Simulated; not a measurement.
# Tm2Sb2O8, a composed functional: a self-consistent calculation at fixed positions

Program: an electronic-structure code (development build), plane waves with its own PAW datasets. The cell is a known structure type with other elements put in, at an estimated volume. It was generated, and needn't be a real material.

## Input

Lengths are in Å, energies in eV and positions fractional. Keys for the starting density, mixing and convergence are left out.

```yaml
crystal:
  lattice:
    - [-3.530709, 3.530709, 3.142867]
    - [3.530709, -3.530709, 3.142867]
    - [3.530709, 3.530709, -3.142867]
  atoms:
    - { symbol: Tm, position: [0.875, 0.125, 0.75] }
    - { symbol: Tm, position: [0.125, 0.875, 0.25] }
    - { symbol: Sb, position: [0.625, 0.375, 0.25] }
    - { symbol: Sb, position: [0.375, 0.625, 0.75] }
    - { symbol: O, position: [0.27532, 0.20504, 0.07028] }
    - { symbol: O, position: [0.20504, 0.63476, 0.92972] }
    - { symbol: O, position: [0.63476, 0.20504, 0.42972] }
    - { symbol: O, position: [0.20504, 0.27532, 0.57028] }
    - { symbol: O, position: [0.72468, 0.79496, 0.92972] }
    - { symbol: O, position: [0.79496, 0.72468, 0.42972] }
    - { symbol: O, position: [0.36524, 0.79496, 0.57028] }
    - { symbol: O, position: [0.79496, 0.36524, 0.07028] }
kpoints:
  mp_grid: { grid: [4, 4, 4], shift: [0.5, 0.5, 0.5] }
magnetization:
  spin_polarized: false
scf:
  occupations: { method: fermi_dirac }
  lower_state_search: "off"
hamiltonian:
  pseudopotentials: { kind: paw }
  xc: { exchange: { slater: 0.25, rpbe: 0.75 }, correlation: pbe }
basis:
  ecutwfc: 420
```

## Result

- Free energy: -43067.8580 eV per cell, -3588.9882 eV per atom (its zero depends on the PAW datasets)
- Energy extrapolated to zero smearing: -43067.3323 eV per cell
- Valence electrons: 124
- k-points at the start of the run: 11
- Spin: not polarised

Electrons near each atom are the smooth valence density's integral over a sphere (radii in Å: Tm 1.40, Sb 1.40, O 0.95). The spheres may overlap, only waves up to 11 Å⁻¹ are summed, and the values aren't ionic charges.

| Atom | Electrons |
|---|---|
| Tm 1 | 20.82 |
| Tm 2 | 20.82 |
| Sb 3 | 16.82 |
| Sb 4 | 16.82 |
| O 5 | 5.97 |
| O 6 | 5.97 |
| O 7 | 5.97 |
| O 8 | 5.97 |
| O 9 | 5.97 |
| O 10 | 5.97 |
| O 11 | 5.97 |
| O 12 | 5.97 |

Long-wave Fourier components of the smooth valence density, as its integral over the cell times exp(-iG·r), in electrons:

| h k l | d, Å | Re | Im |
|---|---|---|---|
| 0 1 0 | 4.695 | 7.87 | 0.00 |
| 0 1 -1 | 4.695 | -7.87 | 0.00 |
| 1 0 0 | 4.695 | 7.87 | 0.00 |
| 1 0 -1 | 4.695 | 7.87 | 0.00 |
| 1 -1 1 | 3.531 | -60.8 | 0.00 |
| 1 -1 -1 | 3.531 | 60.8 | 0.00 |
| 0 1 1 | 2.822 | -0.77 | 0.00 |
| 0 1 -2 | 2.822 | 0.77 | 0.00 |
| 1 0 1 | 2.822 | 0.77 | 0.00 |
| 1 0 -2 | 2.822 | 0.77 | 0.00 |
| 1 -2 0 | 2.822 | 0.77 | 0.00 |
| 1 -2 1 | 2.822 | 0.77 | 0.00 |
| 2 -1 0 | 2.822 | 0.77 | 0.00 |
| 2 -1 -1 | 2.822 | -0.77 | 0.00 |

This state isn't known to be the ground state.
